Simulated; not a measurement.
# Ir2GdP2, a composed functional: a self-consistent calculation at fixed positions

Program: an electronic-structure code (development build), plane waves with its own PAW datasets. The cell is a known structure type with other elements put in, then strained and with its atoms displaced. It was generated, and needn't be a real material.

## Input

Lengths are in Å, energies in eV and positions fractional. Keys for the starting density, mixing and convergence are left out.

```yaml
crystal:
  lattice:
    - [-0.019855, 4.124529, -0.038392]
    - [4.118095, -0.019855, 0.055386]
    - [1.982676, 2.098394, -4.918659]
  atoms:
    - { symbol: Ir, position: [0.753795, 0.247014, 0.498666] }
    - { symbol: Ir, position: [0.25219, 0.750391, 0.511665] }
    - { symbol: Gd, position: [0.999129, 0.994481, 4.0e-05] }
    - { symbol: P, position: [0.376665, 0.375017, 0.246777] }
    - { symbol: P, position: [0.618728, 0.629834, 0.760709] }
kpoints:
  mp_grid: { grid: [5, 5, 4], shift: [0.5, 0.5, 0.0] }
magnetization:
  spin_polarized: false
scf:
  occupations: { method: fermi_dirac }
  lower_state_search: "off"
hamiltonian:
  pseudopotentials: { kind: paw }
  xc:
    exchange: { pbe: { weight: 1.0, kappa: 1.001, mu: 0.2138 } }
    correlation: pbe
basis:
  ecutwfc: 420
```

## Result

- Free energy: -34701.6467 eV per cell, -6940.3293 eV per atom (its zero depends on the PAW datasets)
- Energy extrapolated to zero smearing: -34701.2094 eV per cell
- Valence electrons: 62
- k-points at the start of the run: 51
- Spin: not polarised

Electrons near each atom are the smooth valence density's integral over a sphere (radii in Å: Ir 1.40, Gd 1.40, P 1.39). The spheres may overlap, only waves up to 11 Å⁻¹ are summed, and the values aren't ionic charges.

| Atom | Electrons |
|---|---|
| Ir 1 | 16.21 |
| Ir 2 | 16.21 |
| Gd 3 | 15.90 |
| P 4 | 5.06 |
| P 5 | 5.09 |

Long-wave Fourier components of the smooth valence density, as its integral over the cell times exp(-iG·r), in electrons:

| h k l | d, Å | Re | Im |
|---|---|---|---|
| 0 0 1 | 4.925 | -12.8 | 0.89 |
| 0 1 0 | 3.835 | 9.19 | 0.50 |
| 1 0 1 | 3.829 | 9.68 | 0.06 |
| 1 0 0 | 3.779 | 8.86 | 0.01 |
| 0 1 1 | 3.763 | 7.36 | 0.62 |
| 1 -1 0 | 2.927 | -5.91 | 0.34 |
| 1 1 1 | 2.900 | -5.87 | 1.17 |
| 0 1 -1 | 2.601 | 11.4 | 0.35 |
| 1 0 2 | 2.592 | 9.42 | 0.11 |
| 1 -1 1 | 2.553 | 25.6 | -1.26 |
| 1 0 -1 | 2.546 | 9.65 | 0.09 |
| 0 1 2 | 2.534 | 11.8 | 0.14 |
| 1 1 0 | 2.506 | 25.1 | 0.18 |
| 1 1 2 | 2.493 | 24.9 | -0.88 |

This state isn't known to be the ground state.
